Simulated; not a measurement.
# NaCd4As3, PBE: a self-consistent calculation at fixed positions

Program: an electronic-structure code (development build), plane waves with its own PAW datasets. The cell is strained, with displaced atoms. It was generated, and needn't be a real material.

## Input

Lengths are in Å, energies in eV and positions fractional. Keys for the starting density, mixing and convergence are left out.

```yaml
crystal:
  lattice:
    - [2.045256, 3.65188, -0.029175]
    - [-2.347974, 3.826655, 0.008047]
    - [0.007095, -2.523589, 11.053371]
  atoms:
    - { symbol: Na, position: [0.484632, 0.49961, 0.498896] }
    - { symbol: Cd, position: [0.082207, 0.105882, 0.287413] }
    - { symbol: Cd, position: [0.910137, 0.905658, 0.714908] }
    - { symbol: Cd, position: [0.286794, 0.306314, 0.895241] }
    - { symbol: Cd, position: [0.712218, 0.698606, 0.099692] }
    - { symbol: As, position: [0.22298, 0.226572, 0.656801] }
    - { symbol: As, position: [0.783685, 0.77381, 0.32983] }
    - { symbol: As, position: [0.007592, 0.994712, 0.998065] }
kpoints:
  mp_grid: { grid: [5, 5, 2], shift: [0.0, 0.0, 0.0] }
magnetization:
  spin_polarized: false
scf:
  occupations: { method: gaussian, width: 0.0645 }
  lower_state_search: "off"
hamiltonian:
  pseudopotentials: { kind: paw }
  xc: pbe
basis:
  ecutwfc: 420
```

## Result

- Free energy: -49073.6805 eV per cell, -6134.2101 eV per atom (its zero depends on the PAW datasets)
- Energy extrapolated to zero smearing: -49073.6797 eV per cell
- Valence electrons: 134
- k-points at the start of the run: 26
- Spin: not polarised

Electrons near each atom are the smooth valence density's integral over a sphere (radii in Å: Na 1.40, Cd 1.40, As 1.40). The spheres may overlap, only waves up to 11 Å⁻¹ are summed, and the values aren't ionic charges.

| Atom | Electrons |
|---|---|
| Na 1 | 8.27 |
| Cd 2 | 18.88 |
| Cd 3 | 18.86 |
| Cd 4 | 18.77 |
| Cd 5 | 18.81 |
| As 6 | 14.21 |
| As 7 | 14.27 |
| As 8 | 14.15 |

Long-wave Fourier components of the smooth valence density, as its integral over the cell times exp(-iG·r), in electrons:

| h k l | d, Å | Re | Im |
|---|---|---|---|
| 0 0 1 | 11.045 | 13.0 | 0.05 |
| 0 0 2 | 5.522 | -12.7 | 0.16 |
| 0 1 0 | 3.897 | 22.7 | -0.37 |
| 0 1 -1 | 3.803 | -16.1 | 1.59 |
| 1 1 -1 | 3.710 | 22.9 | -1.10 |
| 0 0 3 | 3.682 | 35.4 | 2.20 |
| 1 1 0 | 3.634 | -16.5 | 1.19 |
| 1 0 0 | 3.624 | 27.2 | -0.72 |
| 1 0 -1 | 3.580 | -16.5 | 1.87 |
| 0 1 1 | 3.558 | 22.0 | 2.26 |
| 1 1 -2 | 3.410 | 20.0 | -1.94 |
| 0 1 -2 | 3.355 | -35.8 | 0.66 |
| 1 0 1 | 3.321 | 25.0 | 0.55 |
| 1 1 1 | 3.241 | -35.8 | 0.02 |

This state isn't known to be the ground state.
